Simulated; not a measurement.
# O4PrClBi2, PBE: a self-consistent calculation at fixed positions

Program: an electronic-structure code (development build), plane waves with its own PAW datasets. The cell matches entry 1526486 of the Crystallography Open Database, at 1.015 times its volume per atom.

## Input

Lengths are in Å, energies in eV and positions fractional. Keys for the starting density, mixing and convergence are left out.

```yaml
crystal:
  lattice:
    - [3.937889, 0.0, 0.0]
    - [0.0, 3.937889, 0.0]
    - [0.0, 0.0, 9.046773]
  atoms:
    - { symbol: O, position: [0.5, 0.0, 0.839] }
    - { symbol: O, position: [0.0, 0.5, 0.839] }
    - { symbol: O, position: [0.5, 0.0, 0.161] }
    - { symbol: O, position: [0.0, 0.5, 0.161] }
    - { symbol: Pr, position: [0.0, 0.0, 0.0] }
    - { symbol: Cl, position: [0.0, 0.0, 0.5] }
    - { symbol: Bi, position: [0.5, 0.5, 0.7151] }
    - { symbol: Bi, position: [0.5, 0.5, 0.2849] }
kpoints:
  mp_grid: { grid: [5, 5, 2], shift: [0.5, 0.5, 0.5] }
magnetization:
  spin_polarized: false
scf:
  occupations: { method: fermi_dirac }
  lower_state_search: "off"
hamiltonian:
  pseudopotentials: { kind: paw }
  xc: pbe
basis:
  ecutwfc: 420
```

## Result

- Free energy: -35082.2100 eV per cell, -4385.2763 eV per atom (its zero depends on the PAW datasets)
- Energy extrapolated to zero smearing: -35081.9762 eV per cell
- Valence electrons: 74
- k-points at the start of the run: 6
- Spin: not polarised

Electrons near each atom are the smooth valence density's integral over a sphere (radii in Å: O 0.95, Pr 1.40, Cl 1.28, Bi 1.40). The spheres may overlap, only waves up to 11 Å⁻¹ are summed, and the values aren't ionic charges.

| Atom | Electrons |
|---|---|
| O 1 | 5.67 |
| O 2 | 5.67 |
| O 3 | 5.67 |
| O 4 | 5.67 |
| Pr 5 | 10.41 |
| Cl 6 | 6.18 |
| Bi 7 | 12.69 |
| Bi 8 | 12.69 |

Long-wave Fourier components of the smooth valence density, as its integral over the cell times exp(-iG·r), in electrons:

| h k l | d, Å | Re | Im |
|---|---|---|---|
| 0 0 1 | 9.047 | 11.5 | 0.00 |
| 0 0 2 | 4.523 | -15.1 | 0.00 |
| 0 1 0 | 3.938 | -7.27 | 0.00 |
| 1 0 0 | 3.938 | -7.27 | 0.00 |
| 0 1 1 | 3.611 | 6.78 | 0.00 |
| 0 1 -1 | 3.611 | 6.78 | 0.00 |
| 1 0 1 | 3.611 | 6.78 | 0.00 |
| 1 0 -1 | 3.611 | 6.78 | 0.00 |
| 0 0 3 | 3.016 | -6.37 | 0.00 |
| 0 1 2 | 2.970 | 23.0 | 0.00 |
| 0 1 -2 | 2.970 | 23.0 | 0.00 |
| 1 0 2 | 2.970 | 23.0 | 0.00 |
| 1 0 -2 | 2.970 | 23.0 | 0.00 |
| 1 1 0 | 2.784 | 5.45 | 0.00 |

This state isn't known to be the ground state.
